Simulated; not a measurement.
# Sb2Be2Na2, r2SCAN: a self-consistent calculation at fixed positions

Program: an electronic-structure code (development build), plane waves with its own PAW datasets. The cell is disordered. It was generated, and needn't be a real material.

## Input

Lengths are in Å, energies in eV and positions fractional. Keys for the starting density, mixing and convergence are left out.

```yaml
crystal:
  lattice:
    - [5.280886, -0.684788, 0.222577]
    - [-0.61667, 5.512012, 0.512025]
    - [0.374679, -1.20744, 5.09998]
  atoms:
    - { symbol: Sb, position: [0.909174, 0.035801, 0.412326] }
    - { symbol: Sb, position: [0.000121, 0.717829, 0.914267] }
    - { symbol: Be, position: [0.99779, 0.220267, 0.949725] }
    - { symbol: Be, position: [0.387167, 0.194108, 0.182289] }
    - { symbol: Na, position: [0.516617, 0.353011, 0.692858] }
    - { symbol: Na, position: [0.339885, 0.725045, 0.358273] }
kpoints:
  mp_grid: { grid: [4, 4, 4], shift: [0.5, 0.5, 0.0] }
magnetization:
  spin_polarized: false
scf:
  occupations: { method: fermi_dirac }
  lower_state_search: "off"
hamiltonian:
  pseudopotentials: { kind: paw }
  xc: r2scan
basis:
  ecutwfc: 500
```

## Result

- Free energy: -16159.4842 eV per cell, -2693.2474 eV per atom (its zero depends on the PAW datasets)
- Energy extrapolated to zero smearing: -16159.4328 eV per cell
- Valence electrons: 52
- k-points at the start of the run: 32
- Spin: not polarised

Electrons near each atom are the smooth valence density's integral over a sphere (radii in Å: Sb 1.40, Be 1.31, Na 1.40). The spheres may overlap, only waves up to 11 Å⁻¹ are summed, and the values aren't ionic charges.

| Atom | Electrons |
|---|---|
| Sb 1 | 13.07 |
| Sb 2 | 13.04 |
| Be 3 | 1.37 |
| Be 4 | 1.35 |
| Na 5 | 8.30 |
| Na 6 | 8.29 |

Long-wave Fourier components of the smooth valence density, as the integral over the cell of the density times exp(-iG·r), in electrons:

| h k l | d, Å | Re | Im |
|---|---|---|---|
| 0 1 0 | 5.379 | 4.33 | 8.35 |
| 0 0 1 | 5.166 | -5.80 | 0.36 |
| 1 0 0 | 5.151 | 10.8 | -0.02 |
| 1 -1 0 | 4.204 | 4.32 | -4.45 |
| 0 1 -1 | 3.966 | -12.2 | 17.5 |
| 1 0 1 | 3.868 | 3.99 | -3.70 |
| 1 -1 1 | 3.598 | 11.9 | -12.5 |
| 0 1 1 | 3.525 | -3.77 | -2.38 |
| 1 0 -1 | 3.461 | 9.41 | 0.91 |
| 1 1 0 | 3.373 | 17.8 | 14.8 |
| 1 -1 -1 | 3.003 | -20.7 | -16.1 |
| 1 1 -1 | 2.826 | -4.60 | 9.53 |
| 1 1 1 | 2.823 | -22.4 | -0.89 |
| 0 2 0 | 2.689 | -8.46 | -2.72 |

This state isn't known to be the ground state.
